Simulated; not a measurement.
# K4OBr2, PBE: a self-consistent calculation at fixed positions

Program: an electronic-structure code (development build), plane waves with its own PAW datasets. The cell matches entry 9007797 of the Crystallography Open Database, at 1.003 times its volume per atom.

## Input

Lengths are in Å, energies in eV and positions fractional. Keys for the starting density, mixing and convergence are left out.

```yaml
crystal:
  lattice:
    - [0.0, 5.14969, 0.0]
    - [5.14969, 0.0, 0.0]
    - [2.574845, 2.574845, -8.271032]
  atoms:
    - { symbol: K, position: [0.5, 0.0, 0.0], spin: 0.1429 }
    - { symbol: K, position: [0.0, 0.5, 0.0], spin: 0.1429 }
    - { symbol: K, position: [0.1553, 0.1553, 0.6894], spin: 0.1429 }
    - { symbol: K, position: [0.8447, 0.8447, 0.3106], spin: 0.1429 }
    - { symbol: O, position: [0.0, 0.0, 0.0], spin: 0.1429 }
    - { symbol: Br, position: [0.3539, 0.3539, 0.2922], spin: 0.1429 }
    - { symbol: Br, position: [0.6461, 0.6461, 0.7078], spin: 0.1429 }
kpoints:
  mp_grid: { grid: [4, 4, 2], shift: [0.5, 0.5, 0.0] }
magnetization:
  spin_polarized: true
scf:
  occupations: { method: fermi_dirac, width: 0.0263 }
hamiltonian:
  pseudopotentials: { kind: paw }
  xc: pbe
basis:
  ecutwfc: 420
total_charge: -1.0
```

## Result

- Free energy: -12286.4798 eV per cell, -1755.2114 eV per atom (its zero depends on the PAW datasets)
- Energy extrapolated to zero smearing: -12286.4774 eV per cell
- Valence electrons: 57
- k-points at the start of the run: 12
- Spin: collinear
- Total spin moment of the cell: about 0.5 μB

Electrons near each atom are the smooth valence density's integral over a sphere (radii in Å: K 1.40, O 0.95, Br 1.40). The spheres may overlap, only waves up to 11 Å⁻¹ are summed, and the values aren't ionic charges. The spin moments are the program's own, from other spheres that don't overlap.

| Atom | Electrons | Spin moment, μB |
|---|---|---|
| K 1 | 7.93 | 0.01 |
| K 2 | 7.93 | 0.01 |
| K 3 | 7.88 | 0.01 |
| K 4 | 7.88 | 0.01 |
| O 5 | 5.59 | 0.01 |
| Br 6 | 6.10 | 0.02 |
| Br 7 | 6.10 | 0.02 |

Long-wave Fourier components of the smooth valence density, as its integral over the cell times exp(-iG·r), in electrons:

| h k l | d, Å | Re | Im |
|---|---|---|---|
| 0 0 1 | 8.271 | 12.9 | 0.00 |
| 0 1 0 | 4.917 | 7.30 | 0.00 |
| 0 1 1 | 4.917 | 7.30 | 0.00 |
| 1 0 0 | 4.917 | 7.30 | 0.00 |
| 1 0 1 | 4.917 | 7.30 | 0.00 |
| 0 0 2 | 4.136 | 1.42 | 0.00 |
| 0 1 2 | 3.764 | 1.19 | 0.00 |
| 0 1 -1 | 3.764 | 1.19 | 0.00 |
| 1 0 2 | 3.764 | 1.19 | 0.00 |
| 1 0 -1 | 3.764 | 1.19 | 0.00 |
| 1 1 1 | 3.641 | 13.0 | 0.00 |
| 1 -1 0 | 3.641 | 13.0 | 0.00 |
| 1 1 0 | 3.333 | -11.9 | 0.00 |
| 1 1 2 | 3.333 | -11.9 | 0.00 |

This state isn't known to be the ground state.
